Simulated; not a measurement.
# F6VHf, PBE with spin-orbit coupling: a self-consistent calculation at fixed positions

Program: an electronic-structure code (development build), plane waves with its own PAW datasets. The cell matches entry 1532184 of the Crystallography Open Database, at 1.029 times its volume per atom.

## Input

Lengths are in Å, energies in eV and positions fractional. Keys for the starting density, mixing and convergence are left out.

```yaml
crystal:
  lattice:
    - [0.0, 4.059728, 4.059728]
    - [4.059728, 0.0, 4.059728]
    - [4.059728, 4.059728, 0.0]
  atoms:
    - { symbol: F, position: [0.24491, 0.24491, 0.75509] }
    - { symbol: F, position: [0.75509, 0.75509, 0.24491] }
    - { symbol: F, position: [0.75509, 0.24491, 0.24491] }
    - { symbol: F, position: [0.24491, 0.75509, 0.75509] }
    - { symbol: F, position: [0.24491, 0.75509, 0.24491] }
    - { symbol: F, position: [0.75509, 0.24491, 0.75509] }
    - { symbol: V, position: [0.5, 0.5, 0.5], spin: 2, spin_axis: [0.0, 0.70711, 0.70711] }
    - { symbol: Hf, position: [0.0, 0.0, 0.0] }
kpoints:
  mp_grid: { grid: [4, 4, 4], shift: [0.0, 0.0, 0.0] }
magnetization:
  noncollinear: true
  spin_orbit: true
scf:
  occupations: { method: fermi_dirac, width: 0.0136 }
hamiltonian:
  pseudopotentials: { kind: paw_fr }
  xc: pbe
basis:
  ecutwfc: 420
```

## Result

- Free energy: -23512.4185 eV per cell, -2939.0523 eV per atom (its zero depends on the PAW datasets)
- Energy extrapolated to zero smearing: -23512.4185 eV per cell
- Valence electrons: 81
- k-points at the start of the run: 18
- Spin: spinor wavefunctions
- Total spin moment of the cell: about (0.0, 2.1, 2.1) μB

Electrons near each atom are the smooth valence density's integral over a sphere (radii in Å: F 0.96, V 1.40, Hf 1.40). The spheres may overlap, only waves up to 11 Å⁻¹ are summed, and the values aren't ionic charges. The spin moments are the program's own, under a smooth weight round each atom that overlaps its neighbours', so an atom can show some of a neighbour's spin and they needn't add up to the total.

| Atom | Electrons | Spin moment (x, y, z), μB |
|---|---|---|
| F 1 | 6.77 | 0.00, 0.08, 0.08 |
| F 2 | 6.77 | 0.00, 0.08, 0.08 |
| F 3 | 6.77 | 0.00, 0.08, 0.08 |
| F 4 | 6.77 | 0.00, 0.08, 0.08 |
| F 5 | 6.77 | 0.00, 0.08, 0.08 |
| F 6 | 6.77 | 0.00, 0.08, 0.08 |
| V 7 | 12.22 | 0.00, 1.69, 1.69 |
| Hf 8 | 24.59 | 0.00, 0.03, 0.03 |

Long-wave Fourier components of the smooth valence density, as its integral over the cell times exp(-iG·r), in electrons:

| h k l | d, Å | Re | Im |
|---|---|---|---|
| 0 0 1 | 4.688 | 12.0 | 0.00 |
| 0 1 0 | 4.688 | 12.0 | 0.00 |
| 1 0 0 | 4.688 | 12.0 | 0.00 |
| 1 1 1 | 4.688 | 12.0 | 0.00 |
| 0 1 1 | 4.060 | 42.3 | 0.00 |
| 1 0 1 | 4.060 | 42.3 | 0.00 |
| 1 1 0 | 4.060 | 42.3 | 0.00 |
| 0 1 -1 | 2.871 | 14.2 | 0.00 |
| 1 0 -1 | 2.871 | 14.2 | 0.00 |
| 1 1 2 | 2.871 | 14.2 | 0.00 |
| 1 2 1 | 2.871 | 14.2 | 0.00 |
| 1 -1 0 | 2.871 | 14.2 | 0.00 |
| 2 1 1 | 2.871 | 14.2 | 0.00 |
| 0 1 2 | 2.448 | 7.46 | 0.00 |

This state isn't known to be the ground state.
